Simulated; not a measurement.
# IS6, a composed functional: a self-consistent calculation at fixed positions

Program: an electronic-structure code (development build), plane waves with its own PAW datasets. The system is an isolated atom, molecule or cluster in a periodic box.

## Input

Lengths are in Å, energies in eV and positions fractional. Keys for the starting density, mixing and convergence are left out.

```yaml
crystal:
  lattice:
    - [13.98832, 0.0, 0.0]
    - [0.0, 13.85576, 0.0]
    - [0.0, 0.0, 13.885784]
  atoms:
    - { symbol: I, position: [0.504113814, 0.501153069, 0.501631173] }
    - { symbol: S, position: [0.343643817, 0.457788236, 0.480808779] }
    - { symbol: S, position: [0.470572277, 0.653068498, 0.45149362] }
    - { symbol: S, position: [0.656356183, 0.539368013, 0.520440521] }
    - { symbol: S, position: [0.534783613, 0.346931502, 0.553199735] }
    - { symbol: S, position: [0.534370781, 0.456354339, 0.346181362] }
    - { symbol: S, position: [0.473306299, 0.544184574, 0.653818638] }
kpoints:
  mp_grid: { grid: [1, 1, 1], shift: [0.0, 0.0, 0.0] }
magnetization:
  spin_polarized: true
scf:
  occupations: { method: gaussian, width: 0.1949 }
hamiltonian:
  pseudopotentials: { kind: paw }
  xc: { exchange: { slater: 0.11, b88: 0.89 }, correlation: pbe }
basis:
  ecutwfc: 420
```

## Result

- Free energy: -12895.2312 eV per cell, -1842.1759 eV per atom (its zero depends on the PAW datasets)
- Energy extrapolated to zero smearing: -12895.1406 eV per cell
- Valence electrons: 53
- k-points at the start of the run: 1
- Spin: collinear
- Total spin moment of the cell: about -0.7 μB

Electrons near each atom are the smooth valence density's integral over a sphere (radii in Å: I 1.40, S 1.32). The spheres may overlap, only waves up to 11 Å⁻¹ are summed, and the values aren't ionic charges. The spin moments are the program's own, from other spheres that don't overlap.

| Atom | Electrons | Spin moment, μB |
|---|---|---|
| I 1 | 15.88 | 0.00 |
| S 2 | 5.08 | -0.11 |
| S 3 | 5.16 | -0.07 |
| S 4 | 5.23 | -0.05 |
| S 5 | 5.13 | -0.09 |
| S 6 | 5.14 | -0.07 |
| S 7 | 5.19 | -0.07 |

Long-wave Fourier components of the smooth valence density, as its integral over the cell times exp(-iG·r), in electrons:

| h k l | d, Å | Re | Im |
|---|---|---|---|
| 1 0 0 | 13.988 | -45.4 | 0.88 |
| 0 0 1 | 13.886 | -45.4 | 0.37 |
| 0 1 0 | 13.856 | -45.2 | 0.03 |
| 1 0 1 | 9.855 | 38.4 | -1.07 |
| 1 0 -1 | 9.855 | 38.6 | -0.35 |
| 1 1 0 | 9.844 | 38.6 | -0.90 |
| 1 -1 0 | 9.844 | 38.5 | -0.66 |
| 0 1 1 | 9.808 | 38.6 | -0.35 |
| 0 1 -1 | 9.808 | 38.6 | 0.22 |
| 1 1 1 | 8.031 | -32.5 | 1.08 |
| 1 1 -1 | 8.031 | -31.9 | 0.47 |
| 1 -1 1 | 8.031 | -32.7 | 0.76 |
| 1 -1 -1 | 8.031 | -32.7 | 0.22 |
| 2 0 0 | 6.994 | 29.9 | -1.55 |

This state isn't known to be the ground state.
